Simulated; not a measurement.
# Gd2Rh2, r2SCAN: a self-consistent calculation at fixed positions

Program: an electronic-structure code (development build), plane waves with its own PAW datasets. The cell is strained, with displaced atoms. It was generated, and needn't be a real material.

## Input

Lengths are in Å, energies in eV and positions fractional. Keys for the starting density, mixing and convergence are left out.

```yaml
crystal:
  lattice:
    - [3.560829, -0.011061, -3.311591]
    - [-0.023715, 3.599873, -0.012654]
    - [3.567798, -0.036369, 3.318559]
  atoms:
    - { symbol: Gd, position: [0.988032, 0.007508, 0.004522] }
    - { symbol: Gd, position: [0.504885, 0.995784, 0.502199] }
    - { symbol: Rh, position: [0.021572, 0.495004, 0.502245] }
    - { symbol: Rh, position: [0.492452, 0.509535, 0.99639] }
kpoints:
  mp_grid: { grid: [4, 5, 4], shift: [0.0, 0.0, 0.0] }
magnetization:
  spin_polarized: true
scf:
  occupations: { method: gaussian, width: 0.0165 }
hamiltonian:
  pseudopotentials: { kind: paw }
  xc: r2scan
basis:
  ecutwfc: 500
```

## Result

- Free energy: -31526.0168 eV per cell, -7881.5042 eV per atom (its zero depends on the PAW datasets)
- Energy extrapolated to zero smearing: -31526.0167 eV per cell
- Valence electrons: 70
- k-points at the start of the run: 42
- Spin: collinear
- Total spin moment of the cell: about 14.2 μB

Electrons near each atom are the smooth valence density's integral over a sphere (radii in Å: Gd 1.40, Rh 1.40). The spheres may overlap, only waves up to 11 Å⁻¹ are summed, and the values aren't ionic charges. The spin moments are the program's own, from other spheres that don't overlap.

| Atom | Electrons | Spin moment, μB |
|---|---|---|
| Gd 1 | 15.76 | 7.10 |
| Gd 2 | 15.76 | 7.09 |
| Rh 3 | 16.22 | -0.24 |
| Rh 4 | 16.22 | -0.24 |

Long-wave Fourier components of the smooth valence density, as its integral over the cell times exp(-iG·r), in electrons:

| h k l | d, Å | Re | Im |
|---|---|---|---|
| 0 0 1 | 4.859 | -0.01 | 0.32 |
| 1 0 0 | 4.850 | -0.15 | -1.10 |
| 0 1 0 | 3.600 | -0.78 | 0.11 |
| 1 0 1 | 3.564 | -0.61 | 1.00 |
| 1 0 -1 | 3.315 | -0.73 | 2.11 |
| 0 1 -1 | 2.913 | 0.03 | 0.75 |
| 1 -1 0 | 2.896 | 0.03 | 4.64 |
| 1 1 0 | 2.885 | 0.05 | 1.24 |
| 0 1 1 | 2.873 | -0.02 | -0.30 |
| 1 -1 1 | 2.550 | 35.7 | -0.26 |
| 1 1 1 | 2.516 | 35.4 | -1.14 |
| 1 1 -1 | 2.447 | 34.4 | -0.54 |
| 0 0 2 | 2.430 | 34.1 | -0.56 |
| 1 -1 -1 | 2.430 | 33.9 | 0.31 |

This state isn't known to be the ground state.
